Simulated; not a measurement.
# CsF6Bi, a composed functional: a self-consistent calculation at fixed positions

Program: an electronic-structure code (development build), plane waves with its own PAW datasets. The cell matches entry 1527499 of the Crystallography Open Database, at 1.043 times its volume per atom.

## Input

Lengths are in Å, energies in eV and positions fractional. Keys for the starting density, mixing and convergence are left out.

```yaml
crystal:
  lattice:
    - [4.021396, 2.32175, 2.797229]
    - [-4.021396, 2.32175, 2.797229]
    - [0.0, -4.643511, 2.797229]
  atoms:
    - { symbol: Cs, position: [0.5, 0.5, 0.5] }
    - { symbol: F, position: [0.716, 0.789, 0.103] }
    - { symbol: F, position: [0.103, 0.716, 0.789] }
    - { symbol: F, position: [0.789, 0.103, 0.716] }
    - { symbol: F, position: [0.284, 0.211, 0.897] }
    - { symbol: F, position: [0.897, 0.284, 0.211] }
    - { symbol: F, position: [0.211, 0.897, 0.284] }
    - { symbol: Bi, position: [0.0, 0.0, 0.0] }
kpoints:
  mp_grid: { grid: [4, 4, 4], shift: [0.0, 0.0, 0.0] }
magnetization:
  spin_polarized: false
scf:
  occupations: { method: fermi_dirac }
  lower_state_search: "off"
hamiltonian:
  pseudopotentials: { kind: paw }
  xc: { exchange: r2scan, correlation: pbe }
basis:
  ecutwfc: 500
```

## Result

- Free energy: -22955.4228 eV per cell, -2869.4279 eV per atom (its zero depends on the PAW datasets)
- Energy extrapolated to zero smearing: -22955.4228 eV per cell
- Valence electrons: 66
- k-points at the start of the run: 14
- Spin: not polarised

Electrons near each atom are the smooth valence density's integral over a sphere (radii in Å: Cs 1.40, F 0.96, Bi 1.40). The spheres may overlap, only waves up to 11 Å⁻¹ are summed, and the values aren't ionic charges.

| Atom | Electrons |
|---|---|
| Cs 1 | 6.70 |
| F 2 | 6.75 |
| F 3 | 6.75 |
| F 4 | 6.75 |
| F 5 | 6.75 |
| F 6 | 6.75 |
| F 7 | 6.75 |
| Bi 8 | 13.36 |

Long-wave Fourier components of the smooth valence density, as its integral over the cell times exp(-iG·r), in electrons:

| h k l | d, Å | Re | Im |
|---|---|---|---|
| 0 0 1 | 5.360 | 16.2 | 0.00 |
| 0 1 0 | 5.360 | 16.2 | 0.00 |
| 1 0 0 | 5.360 | 16.2 | 0.00 |
| 1 -1 0 | 4.021 | 11.3 | 0.00 |
| 0 1 -1 | 4.021 | 11.3 | 0.00 |
| 1 0 -1 | 4.021 | 11.3 | 0.00 |
| 0 1 1 | 3.594 | 15.5 | 0.00 |
| 1 0 1 | 3.594 | 15.5 | 0.00 |
| 1 1 0 | 3.594 | 15.5 | 0.00 |
| 1 -1 -1 | 3.217 | 11.7 | 0.00 |
| 1 1 -1 | 3.217 | 11.7 | 0.00 |
| 1 -1 1 | 3.217 | 11.7 | 0.00 |
| 1 1 1 | 2.797 | -20.0 | 0.00 |
| 0 0 2 | 2.680 | -6.47 | 0.00 |

This state isn't known to be the ground state.
